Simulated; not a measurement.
# Sn4Lu4Pd8, RPBE: a self-consistent calculation at fixed positions

Program: an electronic-structure code (development build), plane waves with its own PAW datasets. The cell is a slab in vacuum. It was generated, and needn't be a real material.

## Input

Lengths are in Å, energies in eV and positions fractional. Keys for the starting density, mixing and convergence are left out.

```yaml
crystal:
  lattice:
    - [4.781566, 0.0, 0.0]
    - [2.427039, -4.152674, 0.0]
    - [0.0, 0.0, 31.99948991]
  atoms:
    - { symbol: Sn, position: [0.540572, 0.556041, 0.26562923] }
    - { symbol: Sn, position: [0.892203, 0.87198, 0.39326688] }
    - { symbol: Sn, position: [0.218934, 0.161024, 0.51804356] }
    - { symbol: Sn, position: [0.572388, 0.526688, 0.64244011] }
    - { symbol: Lu, position: [0.244281, 0.207293, 0.33484292] }
    - { symbol: Lu, position: [0.529818, 0.521135, 0.44936896] }
    - { symbol: Lu, position: [0.899474, 0.866601, 0.5713887] }
    - { symbol: Lu, position: [0.190426, 0.132721, 0.70569018] }
    - { symbol: Pd, position: [0.571737, 0.520144, 0.36586735] }
    - { symbol: Pd, position: [0.840833, 0.87575, 0.48220108] }
    - { symbol: Pd, position: [0.235418, 0.15533, 0.60903375] }
    - { symbol: Pd, position: [0.582072, 0.454822, 0.73437077] }
    - { symbol: Pd, position: [0.881214, 0.906568, 0.29484231] }
    - { symbol: Pd, position: [0.200389, 0.233296, 0.42006579] }
    - { symbol: Pd, position: [0.56507, 0.522326, 0.54882701] }
    - { symbol: Pd, position: [0.946086, 0.802934, 0.67130234] }
kpoints:
  mp_grid: { grid: [4, 4, 1], shift: [0.0, 0.5, 0.0] }
magnetization:
  spin_polarized: false
scf:
  occupations: { method: fermi_dirac }
  lower_state_search: "off"
hamiltonian:
  pseudopotentials: { kind: paw }
  xc: rpbe
efield:
  axis: 3
  dipole_correction: true
basis:
  ecutwfc: 420
```

## Result

- Free energy: -138963.9648 eV per cell, -8685.2478 eV per atom (its zero depends on the PAW datasets)
- Energy extrapolated to zero smearing: -138963.8121 eV per cell
- Valence electrons: 300
- k-points at the start of the run: 8
- Spin: not polarised

Electrons near each atom are the smooth valence density's integral over a sphere (radii in Å: Sn 1.40, Lu 1.40, Pd 1.40). The spheres may overlap, only waves up to 11 Å⁻¹ are summed, and the values aren't ionic charges.

| Atom | Electrons |
|---|---|
| Sn 1 | 12.07 |
| Sn 2 | 12.31 |
| Sn 3 | 12.26 |
| Sn 4 | 12.23 |
| Lu 5 | 22.85 |
| Lu 6 | 22.94 |
| Lu 7 | 22.91 |
| Lu 8 | 22.84 |
| Pd 9 | 17.35 |
| Pd 10 | 17.31 |
| Pd 11 | 17.25 |
| Pd 12 | 17.17 |
| Pd 13 | 17.17 |
| Pd 14 | 17.37 |
| Pd 15 | 17.31 |
| Pd 16 | 17.27 |

Long-wave Fourier components of the smooth valence density, as its integral over the cell times exp(-iG·r), in electrons:

| h k l | d, Å | Re | Im |
|---|---|---|---|
| 0 0 1 | 32.000 | -192 | 4.58 |
| 0 0 2 | 16.000 | 3.10 | 3.59 |
| 0 0 3 | 10.666 | 61.1 | -12.4 |
| 0 0 4 | 8.000 | -2.28 | 4.34 |
| 0 0 5 | 6.400 | -31.0 | 12.4 |
| 0 0 6 | 5.333 | -10.4 | -13.6 |
| 0 0 7 | 4.571 | 44.6 | -4.27 |
| 1 1 0 | 4.160 | 17.5 | -10.0 |
| 0 1 0 | 4.153 | -0.61 | -7.35 |
| 1 0 0 | 4.128 | -5.50 | -1.94 |
| 1 1 1 | 4.125 | 6.35 | 3.96 |
| 1 1 -1 | 4.125 | -18.3 | -5.05 |
| 0 1 1 | 4.118 | -0.33 | 6.43 |
| 0 1 -1 | 4.118 | -3.98 | -7.04 |

This state isn't known to be the ground state.
